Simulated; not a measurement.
# Ru3Zn3Li3, r2SCAN: a self-consistent calculation at fixed positions

Program: an electronic-structure code (development build), plane waves with its own PAW datasets. The cell is a known structure type with other elements put in, at an estimated volume. It was generated, and needn't be a real material.

## Input

Lengths are in Å, energies in eV and positions fractional. Keys for the starting density, mixing and convergence are left out.

```yaml
crystal:
  lattice:
    - [2.06078, 3.569372, 0.0]
    - [-2.06078, 3.569372, 0.0]
    - [0.0, 0.0, 9.023878]
  atoms:
    - { symbol: Ru, position: [0.0, 0.0, 0.0] }
    - { symbol: Zn, position: [0.0, 0.0, 0.29483] }
    - { symbol: Zn, position: [0.0, 0.0, 0.70517] }
    - { symbol: Li, position: [0.3333, 0.3334, 0.5] }
    - { symbol: Zn, position: [0.6667, 0.6666, 0.0] }
    - { symbol: Li, position: [0.3333, 0.3334, 0.16] }
    - { symbol: Li, position: [0.3334, 0.3333, 0.84] }
    - { symbol: Ru, position: [0.6667, 0.6666, 0.36328] }
    - { symbol: Ru, position: [0.6666, 0.6667, 0.63672] }
kpoints:
  mp_grid: { grid: [5, 5, 2], shift: [0.0, 0.0, 0.0] }
magnetization:
  spin_polarized: false
scf:
  occupations: { method: fermi_dirac }
  lower_state_search: "off"
hamiltonian:
  pseudopotentials: { kind: paw }
  xc: r2scan
basis:
  ecutwfc: 500
```

## Result

- Free energy: -28261.9018 eV per cell, -3140.2113 eV per atom (its zero depends on the PAW datasets)
- Energy extrapolated to zero smearing: -28261.7631 eV per cell
- Valence electrons: 93
- k-points at the start of the run: 26
- Spin: not polarised

Electrons near each atom are the smooth valence density's integral over a sphere (radii in Å: Ru 1.40, Zn 1.40, Li 1.40). The spheres may overlap, only waves up to 11 Å⁻¹ are summed, and the values aren't ionic charges.

| Atom | Electrons |
|---|---|
| Ru 1 | 15.24 |
| Zn 2 | 11.60 |
| Zn 3 | 11.60 |
| Li 4 | 3.00 |
| Zn 5 | 11.69 |
| Li 6 | 2.94 |
| Li 7 | 2.94 |
| Ru 8 | 15.15 |
| Ru 9 | 15.15 |

Long-wave Fourier components of the smooth valence density, as its integral over the cell times exp(-iG·r), in electrons:

| h k l | d, Å | Re | Im |
|---|---|---|---|
| 0 0 1 | 9.024 | 0.68 | 0.00 |
| 0 0 2 | 4.512 | 2.46 | 0.00 |
| 0 1 0 | 3.569 | 10.8 | 21.8 |
| 1 0 0 | 3.569 | 10.8 | 21.8 |
| 1 1 0 | 3.569 | 10.8 | -21.8 |
| 0 1 1 | 3.319 | 7.94 | -4.32 |
| 0 1 -1 | 3.319 | 7.94 | -4.33 |
| 1 0 1 | 3.319 | 7.95 | -4.33 |
| 1 0 -1 | 3.319 | 7.94 | -4.32 |
| 1 1 1 | 3.319 | 7.94 | 4.33 |
| 1 1 -1 | 3.319 | 7.94 | 4.33 |
| 0 0 3 | 3.008 | 41.7 | 0.00 |
| 0 1 2 | 2.799 | -7.57 | 4.59 |
| 0 1 -2 | 2.799 | -7.58 | 4.59 |

This state isn't known to be the ground state.
